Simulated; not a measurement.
# Cu2W2N8, PBE +U: a self-consistent calculation at fixed positions

Program: an electronic-structure code (development build), plane waves with its own PAW datasets. The cell is a known structure type with other elements put in, at an estimated volume. It was generated, and needn't be a real material.

## Input

Lengths are in Å, energies in eV and positions fractional. Keys for the starting density, mixing and convergence are left out.

```yaml
crystal:
  lattice:
    - [4.6902376, 0.0, 0.0]
    - [0.5409511, 5.80923475, 0.0]
    - [-0.12735739, -0.10394657, 4.92809931]
  atoms:
    - { symbol: Cu, position: [0.4977, 0.6621, 0.2458], spin: 1.0 }
    - { symbol: Cu, position: [0.5023, 0.3379, 0.7542], spin: 1.0 }
    - { symbol: W, position: [0.01607, 0.1769, 0.25208], spin: -1.0 }
    - { symbol: W, position: [0.98393, 0.8231, 0.74792], spin: 1.0 }
    - { symbol: "N", position: [0.2526, 0.358, 0.4232] }
    - { symbol: "N", position: [0.7474, 0.642, 0.5768] }
    - { symbol: "N", position: [0.2178, 0.888, 0.4306] }
    - { symbol: "N", position: [0.7822, 0.112, 0.5694] }
    - { symbol: "N", position: [0.7388, 0.387, 0.0941] }
    - { symbol: "N", position: [0.2612, 0.613, 0.9059] }
    - { symbol: "N", position: [0.7763, 0.904, 0.0613] }
    - { symbol: "N", position: [0.2237, 0.096, 0.9387] }
kpoints:
  mp_grid: { grid: [4, 3, 4], shift: [0.5, 0.0, 0.5] }
magnetization:
  spin_polarized: true
scf:
  occupations: { method: fermi_dirac }
hamiltonian:
  pseudopotentials: { kind: paw }
  xc: pbe
  hubbard:
    projectors: all-electron-ortho-atomic
    sites:
      - { species: Cu, l: d, u_eff: 6.52 }
      - { species: W, l: d, u_eff: 1.51 }
basis:
  ecutwfc: 420
```

## Result

- Free energy: -37071.7081 eV per cell, -3089.3090 eV per atom (its zero depends on the PAW datasets)
- Energy extrapolated to zero smearing: -37071.5724 eV per cell
- Valence electrons: 106
- k-points at the start of the run: 24
- Spin: collinear
- Total spin moment of the cell: about 2.6 μB

Electrons near each atom are the smooth valence density's integral over a sphere (radii in Å: Cu 1.40, W 1.40, N 1.02). The spheres may overlap, only waves up to 11 Å⁻¹ are summed, and the values aren't ionic charges. The spin moments are the program's own, from other spheres that don't overlap.

| Atom | Electrons | Spin moment, μB |
|---|---|---|
| Cu 1 | 19.02 | 0.01 |
| Cu 2 | 19.02 | 0.01 |
| W 3 | 13.75 | -0.04 |
| W 4 | 13.75 | -0.04 |
| N 5 | 4.85 | 0.20 |
| N 6 | 4.85 | 0.20 |
| N 7 | 4.79 | 0.43 |
| N 8 | 4.79 | 0.43 |
| N 9 | 4.78 | 0.22 |
| N 10 | 4.78 | 0.22 |
| N 11 | 4.77 | 0.23 |
| N 12 | 4.77 | 0.23 |

Long-wave Fourier components of the smooth valence density, as its integral over the cell times exp(-iG·r), in electrons:

| h k l | d, Å | Re | Im |
|---|---|---|---|
| 0 1 0 | 5.808 | -6.40 | 0.00 |
| 0 0 1 | 4.928 | 0.30 | 0.00 |
| 1 0 0 | 4.669 | -10.6 | 0.00 |
| 1 1 0 | 3.814 | 25.5 | 0.00 |
| 0 1 -1 | 3.797 | -9.46 | 0.00 |
| 0 1 1 | 3.719 | 8.50 | 0.00 |
| 1 -1 0 | 3.485 | 27.6 | 0.00 |
| 1 0 -1 | 3.430 | 0.22 | 0.00 |
| 1 0 1 | 3.350 | -3.29 | 0.00 |
| 1 1 -1 | 3.066 | 40.1 | 0.00 |
| 1 1 1 | 2.969 | -36.4 | 0.00 |
| 0 2 0 | 2.904 | -18.4 | 0.00 |
| 1 -1 -1 | 2.852 | -34.7 | 0.00 |
| 1 -1 1 | 2.839 | 33.6 | 0.00 |

This state isn't known to be the ground state.
